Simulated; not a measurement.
# Ba4P8Zn7, r2SCAN: a self-consistent calculation at fixed positions

Program: an electronic-structure code (development build), plane waves with its own PAW datasets. The cell is a crystal's, with a point defect. It was generated, and needn't be a real material.

## Input

Lengths are in Å, energies in eV and positions fractional. Keys for the starting density, mixing and convergence are left out.

```yaml
crystal:
  lattice:
    - [1.848772, 2.036312, 6.514986]
    - [8.13843, -0.108918, -0.192754]
    - [3.960297, 7.705463, 0.053786]
  atoms:
    - { symbol: Ba, position: [0.984034, 0.960751, 0.02646] }
    - { symbol: Ba, position: [0.068722, 0.491796, 0.984199] }
    - { symbol: Ba, position: [0.035798, 0.254906, 0.46634] }
    - { symbol: Ba, position: [0.037314, 0.765883, 0.47618] }
    - { symbol: P, position: [0.753312, 0.15883, 0.3239] }
    - { symbol: P, position: [0.686547, 0.664726, 0.305536] }
    - { symbol: P, position: [0.730377, 0.415924, 0.810304] }
    - { symbol: P, position: [0.682171, 0.91258, 0.805248] }
    - { symbol: P, position: [0.299379, 0.088562, 0.184501] }
    - { symbol: P, position: [0.248928, 0.581175, 0.183525] }
    - { symbol: P, position: [0.315835, 0.31052, 0.675288] }
    - { symbol: P, position: [0.288195, 0.829355, 0.666682] }
    - { symbol: Zn, position: [0.485734, 0.06113, 0.630275] }
    - { symbol: Zn, position: [0.537435, 0.509185, 0.641237] }
    - { symbol: Zn, position: [0.517487, 0.331281, 0.116895] }
    - { symbol: Zn, position: [0.469411, 0.759763, 0.173047] }
    - { symbol: Zn, position: [0.515539, 0.16314, 0.874777] }
    - { symbol: Zn, position: [0.476987, 0.457424, 0.367266] }
    - { symbol: Zn, position: [0.487812, 0.97112, 0.375707] }
kpoints:
  mp_grid: { grid: [3, 3, 3], shift: [0.0, 0.0, 0.0] }
magnetization:
  spin_polarized: false
scf:
  occupations: { method: tetrahedron }
  lower_state_search: "off"
hamiltonian:
  pseudopotentials: { kind: paw }
  xc: r2scan
basis:
  ecutwfc: 500
```

## Result

- Free energy: -53221.1031 eV per cell, -2801.1107 eV per atom (its zero depends on the PAW datasets)
- Valence electrons: 164
- k-points at the start of the run: 14
- Spin: not polarised

Electrons near each atom are the smooth valence density's integral over a sphere (radii in Å: Ba 1.40, P 1.39, Zn 1.40). The spheres may overlap, only waves up to 11 Å⁻¹ are summed, and the values aren't ionic charges.

| Atom | Electrons |
|---|---|
| Ba 1 | 7.36 |
| Ba 2 | 7.39 |
| Ba 3 | 7.42 |
| Ba 4 | 7.39 |
| P 5 | 4.51 |
| P 6 | 4.90 |
| P 7 | 4.61 |
| P 8 | 4.50 |
| P 9 | 4.73 |
| P 10 | 4.71 |
| P 11 | 4.83 |
| P 12 | 4.54 |
| Zn 13 | 11.80 |
| Zn 14 | 11.60 |
| Zn 15 | 11.36 |
| Zn 16 | 11.78 |
| Zn 17 | 11.60 |
| Zn 18 | 11.72 |
| Zn 19 | 11.62 |

Long-wave Fourier components of the smooth valence density, as the integral over the cell of the density times exp(-iG·r), in electrons:

| h k l | d, Å | Re | Im |
|---|---|---|---|
| 0 0 1 | 7.357 | -9.58 | -12.3 |
| 0 1 0 | 7.268 | 1.19 | -11.3 |
| 0 1 1 | 6.648 | 9.91 | 0.49 |
| 1 0 0 | 6.517 | -54.1 | -6.60 |
| 1 0 1 | 5.896 | 2.92 | 5.97 |
| 1 1 1 | 5.817 | -7.77 | 2.07 |
| 1 1 0 | 5.056 | 2.20 | 12.5 |
| 1 -1 0 | 4.670 | -3.89 | -11.8 |
| 0 1 -1 | 4.378 | -12.1 | -8.35 |
| 1 0 -1 | 4.253 | 12.6 | -1.79 |
| 1 1 2 | 4.191 | -8.76 | -2.22 |
| 1 -1 -1 | 3.991 | -15.7 | 3.53 |
| 0 1 2 | 3.976 | 8.46 | 2.31 |
| 0 2 1 | 3.933 | -3.01 | 10.6 |

This state isn't known to be the ground state.
